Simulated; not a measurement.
# Pb4As2O6Cl4, a composed functional: a self-consistent calculation at fixed positions

Program: an electronic-structure code (development build), plane waves with its own PAW datasets. The cell is a known structure type with other elements put in, at an estimated volume, with no exact symmetry. It was generated, and needn't be a real material.

## Input

Lengths are in Å, energies in eV and positions fractional. Keys for the starting density, mixing and convergence are left out.

```yaml
crystal:
  lattice:
    - [6.47315234, 0.08280007, 0.02590068]
    - [0.07136815, 5.60789633, 0.03239212]
    - [-0.07546506, 0.0530342, 9.53543654]
  atoms:
    - { symbol: Pb, position: [0.277615, 0.259639, 0.443196] }
    - { symbol: Pb, position: [0.720836, 0.724077, 0.557331] }
    - { symbol: Pb, position: [0.534532, 0.239325, 0.837114] }
    - { symbol: Pb, position: [0.46237, 0.757002, 0.17137] }
    - { symbol: As, position: [0.778931, 0.244078, 0.315982] }
    - { symbol: As, position: [0.2124, 0.735262, 0.684861] }
    - { symbol: O, position: [0.73428, 0.247922, 0.126612] }
    - { symbol: O, position: [0.25834, 0.74941, 0.876927] }
    - { symbol: O, position: [0.599238, 0.005259, 0.352452] }
    - { symbol: O, position: [0.396481, 0.519174, 0.647549] }
    - { symbol: O, position: [0.388993, 0.99929, 0.644433] }
    - { symbol: O, position: [0.592867, 0.487902, 0.356151] }
    - { symbol: Cl, position: [0.242395, 0.236273, 0.090267] }
    - { symbol: Cl, position: [0.779733, 0.751114, 0.902482] }
    - { symbol: Cl, position: [0.886735, 0.23926, 0.667319] }
    - { symbol: Cl, position: [0.118077, 0.749218, 0.332707] }
kpoints:
  mp_grid: { grid: [3, 3, 2], shift: [0.0, 0.5, 0.5] }
magnetization:
  spin_polarized: false
scf:
  occupations: { method: gaussian, width: 0.0279 }
  lower_state_search: "off"
hamiltonian:
  pseudopotentials: { kind: paw }
  xc: { exchange: { rpw86: 0.72, pbe: 0.28 }, correlation: pbe }
basis:
  ecutwfc: 420
```

## Result

- Free energy: -65419.8793 eV per cell, -4088.7425 eV per atom (its zero depends on the PAW datasets)
- Energy extrapolated to zero smearing: -65419.8768 eV per cell
- Valence electrons: 150
- k-points at the start of the run: 9
- Spin: not polarised

Electrons near each atom are the smooth valence density's integral over a sphere (radii in Å: Pb 1.40, As 1.40, O 0.95, Cl 1.28). The spheres may overlap, only waves up to 11 Å⁻¹ are summed, and the values aren't ionic charges.

| Atom | Electrons |
|---|---|
| Pb 1 | 11.76 |
| Pb 2 | 11.75 |
| Pb 3 | 11.72 |
| Pb 4 | 11.77 |
| As 5 | 14.82 |
| As 6 | 14.91 |
| O 7 | 5.49 |
| O 8 | 5.46 |
| O 9 | 5.66 |
| O 10 | 5.74 |
| O 11 | 5.59 |
| O 12 | 5.66 |
| Cl 13 | 6.09 |
| Cl 14 | 6.07 |
| Cl 15 | 6.19 |
| Cl 16 | 6.20 |

Long-wave Fourier components of the smooth valence density, as its integral over the cell times exp(-iG·r), in electrons:

| h k l | d, Å | Re | Im |
|---|---|---|---|
| 0 0 1 | 9.535 | -24.1 | -0.09 |
| 1 0 0 | 6.472 | -30.0 | -0.99 |
| 0 1 0 | 5.606 | -0.91 | -0.04 |
| 1 0 -1 | 5.365 | -18.3 | -1.90 |
| 1 0 1 | 5.345 | 14.5 | 2.00 |
| 0 1 1 | 4.857 | -13.8 | -2.05 |
| 0 1 -1 | 4.809 | 20.3 | 1.34 |
| 0 0 2 | 4.768 | -18.2 | 0.74 |
| 1 1 0 | 4.292 | 15.8 | 1.78 |
| 1 -1 0 | 4.185 | -16.5 | -0.90 |
| 1 1 1 | 3.923 | -7.06 | 0.43 |
| 1 1 -1 | 3.905 | 17.1 | 1.72 |
| 1 -1 -1 | 3.848 | -18.8 | -1.44 |
| 1 0 -2 | 3.846 | 17.1 | 0.31 |

This state isn't known to be the ground state.
